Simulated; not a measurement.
# Re2Ga2Si2, a composed functional: a self-consistent calculation at fixed positions

Program: an electronic-structure code (development build), plane waves with its own PAW datasets. The cell is strained, with displaced atoms. It was generated, and needn't be a real material.

## Input

Lengths are in Å, energies in eV and positions fractional. Keys for the starting density, mixing and convergence are left out.

```yaml
crystal:
  lattice:
    - [3.158224, -0.004519, -0.002297]
    - [-0.004519, 3.176145, 0.005364]
    - [-0.005792, 0.013524, 8.121099]
  atoms:
    - { symbol: Re, position: [0.645628, 0.683016, 0.743591] }
    - { symbol: Re, position: [0.243979, 0.271876, 0.259682] }
    - { symbol: Ga, position: [0.248651, 0.283752, 0.911088] }
    - { symbol: Ga, position: [0.705706, 0.78953, 0.083934] }
    - { symbol: Si, position: [0.682536, 0.725987, 0.408088] }
    - { symbol: Si, position: [0.264975, 0.353816, 0.5745] }
kpoints:
  mp_grid: { grid: [4, 4, 1], shift: [0, 0, 0] }
magnetization:
  spin_polarized: false
scf:
  occupations: { method: fermi_dirac }
hamiltonian:
  pseudopotentials: { kind: paw }
  xc: { exchange: pbe, correlation: pbe, exx: { coeff: 0.405 } }
basis:
  ecutwfc: 420
```

## Result

The hybrid ran on the mesh above. Its free energy and density were then corrected to a 6×6×3 mesh, by adding the change that a PBE run showed between the two meshes.

- Free energy: -30572.9725 eV per cell, -5095.4954 eV per atom (its zero depends on the PAW datasets)
- Valence electrons: 64
- k-points at the start of the run: 10
- Spin: not polarised

Electrons near each atom are the smooth valence density's integral over a sphere (radii in Å: Re 1.40, Ga 1.40, Si 1.40). The spheres may overlap, only waves up to 11 Å⁻¹ are summed, and the values aren't ionic charges.

| Atom | Electrons |
|---|---|
| Re 1 | 14.17 |
| Re 2 | 14.02 |
| Ga 3 | 12.76 |
| Ga 4 | 12.53 |
| Si 5 | 4.07 |
| Si 6 | 4.30 |

Long-wave Fourier components of the smooth valence density, as its integral over the cell times exp(-iG·r), in electrons:

| h k l | d, Å | Re | Im |
|---|---|---|---|
| 0 0 1 | 8.121 | 13.7 | 0.06 |
| 0 0 2 | 4.061 | -9.60 | 0.98 |
| 0 1 0 | 3.176 | -5.59 | -0.54 |
| 1 0 0 | 3.158 | -8.31 | -2.32 |
| 0 1 1 | 2.961 | -4.26 | -4.49 |
| 0 1 -1 | 2.955 | 6.72 | 4.75 |
| 1 0 -1 | 2.945 | 2.99 | 4.03 |
| 1 0 1 | 2.942 | -5.83 | -3.60 |
| 0 0 3 | 2.707 | 1.34 | -0.18 |
| 0 1 2 | 2.506 | 18.2 | -2.14 |
| 0 1 -2 | 2.498 | -11.0 | 3.85 |
| 1 0 -2 | 2.495 | -12.0 | -0.72 |
| 1 0 2 | 2.491 | 17.1 | 3.73 |
| 1 -1 0 | 2.243 | 25.3 | 7.94 |

This state isn't known to be the ground state.
